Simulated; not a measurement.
# CrFe, LDA: a self-consistent calculation at fixed positions

Program: an electronic-structure code (development build), plane waves with its own PAW datasets. The cell is a known structure type with other elements put in, at an estimated volume. It was generated, and needn't be a real material.

## Input

Lengths are in Å, energies in eV and positions fractional. Keys for the starting density, mixing and convergence are left out.

```yaml
crystal:
  lattice:
    - [3.52898032, 1.76449016, 1.76449016]
    - [1.76449016, 3.52898032, 1.76449016]
    - [1.76449016, 1.76449016, 3.52898032]
  atoms:
    - { symbol: Cr, position: [0.0, 0.0, 0.0], spin: 2.51, spin_axis: [0.0, 0.0, 1.0] }
    - { symbol: Fe, position: [0.5, 0.5, 0.5], spin: 3.34, spin_axis: [0.9021, 0.0, -0.43153] }
kpoints:
  mp_grid: { grid: [8, 8, 8], shift: [0.0, 0.0, 0.0] }
magnetization:
  noncollinear: true
  spin_orbit: false
scf:
  occupations: { method: gaussian, width: 0.027 }
hamiltonian:
  pseudopotentials: { kind: paw }
  xc: lda
basis:
  ecutwfc: 420
```

## Result

The moments were held by a constraint that the input above leaves out: spin_locking {"lock_directions": true}.

- Free energy: -7742.7794 eV per cell, -3871.3897 eV per atom (its zero depends on the PAW datasets)
- Energy extrapolated to zero smearing: -7742.7788 eV per cell
- Valence electrons: 30
- k-points at the start of the run: 65
- Spin: spinor wavefunctions, with every site's spin moment under 0.01 μB

Electrons near each atom are the smooth valence density's integral over a sphere (radii in Å: Cr 1.40, Fe 1.40). The spheres may overlap, only waves up to 11 Å⁻¹ are summed, and the values aren't ionic charges.

| Atom | Electrons |
|---|---|
| Cr 1 | 14.07 |
| Fe 2 | 16.30 |

Long-wave Fourier components of the smooth valence density, as its integral over the cell times exp(-iG·r), in electrons:

| h k l | d, Å | Re | Im |
|---|---|---|---|
| 1 1 1 | 4.075 | -2.09 | 0.00 |
| 0 1 0 | 2.128 | -1.88 | 0.00 |
| 1 0 0 | 2.128 | -1.88 | 0.00 |
| 0 0 1 | 2.128 | -1.88 | 0.00 |
| 1 0 1 | 2.038 | 15.2 | 0.00 |
| 1 1 0 | 2.038 | 15.2 | 0.00 |
| 0 1 1 | 2.038 | 15.2 | 0.00 |
| 2 2 2 | 2.038 | 15.2 | 0.00 |
| 1 2 1 | 1.764 | 12.9 | 0.00 |
| 2 1 1 | 1.764 | 12.9 | 0.00 |
| 1 1 2 | 1.764 | 12.9 | 0.00 |
| 2 2 1 | 1.619 | -1.53 | 0.00 |
| 1 2 2 | 1.619 | -1.53 | 0.00 |
| 2 1 2 | 1.619 | -1.53 | 0.00 |
